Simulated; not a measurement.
# SeEu, a composed functional: a self-consistent calculation at fixed positions

Program: an electronic-structure code (development build), plane waves with its own PAW datasets. The cell matches entry 1537358 of the Crystallography Open Database, at 1.027 times its volume per atom.

## Input

Lengths are in Å, energies in eV and positions fractional. Keys for the starting density, mixing and convergence are left out.

```yaml
crystal:
  lattice:
    - [0.0, 3.116806, 3.116806]
    - [3.116806, 0.0, 3.116806]
    - [3.116806, 3.116806, 0.0]
  atoms:
    - { symbol: Se, position: [0.5, 0.5, 0.5], spin: 0.0 }
    - { symbol: Eu, position: [0.0, 0.0, 0.0], spin: 7.0 }
kpoints:
  mp_grid: { grid: [5, 5, 5], shift: [0, 0, 0] }
magnetization:
  spin_polarized: true
scf:
  occupations: { method: gaussian, width: 0.0664 }
hamiltonian:
  pseudopotentials: { kind: paw }
  xc:
    exchange: pbe
    correlation: pbe
    exx: { coeff: 0.167, omega: 0.334 }
basis:
  ecutwfc: 420
```

## Result

- Free energy: -14242.2686 eV per cell, -7121.1343 eV per atom (its zero depends on the PAW datasets)
- Energy extrapolated to zero smearing: -14242.2686 eV per cell
- Valence electrons: 33
- k-points at the start of the run: 10
- Spin: collinear
- Total spin moment of the cell: about 7.0 μB

Electrons near each atom are the smooth valence density's integral over a sphere (radii in Å: Se 1.40, Eu 1.40). The spheres may overlap, only waves up to 11 Å⁻¹ are summed, and the values aren't ionic charges. The spin moments are the program's own, from other spheres that don't overlap.

| Atom | Electrons | Spin moment, μB |
|---|---|---|
| Se 1 | 15.11 | -0.06 |
| Eu 2 | 14.83 | 6.90 |

Long-wave Fourier components of the smooth valence density, as its integral over the cell times exp(-iG·r), in electrons:

| h k l | d, Å | Re | Im |
|---|---|---|---|
| 0 0 1 | 3.599 | -0.96 | 0.00 |
| 0 1 0 | 3.599 | -0.96 | 0.00 |
| 1 0 0 | 3.599 | -0.96 | 0.00 |
| 1 1 1 | 3.599 | -0.96 | 0.00 |
| 0 1 1 | 3.117 | 21.4 | 0.00 |
| 1 0 1 | 3.117 | 21.4 | 0.00 |
| 1 1 0 | 3.117 | 21.4 | 0.00 |
| 0 1 -1 | 2.204 | 15.5 | 0.00 |
| 1 0 -1 | 2.204 | 15.5 | 0.00 |
| 1 1 2 | 2.204 | 15.5 | 0.00 |
| 1 2 1 | 2.204 | 15.5 | 0.00 |
| 1 -1 0 | 2.204 | 15.5 | 0.00 |
| 2 1 1 | 2.204 | 15.5 | 0.00 |
| 1 1 -1 | 1.879 | -1.72 | 0.00 |

This state isn't known to be the ground state.
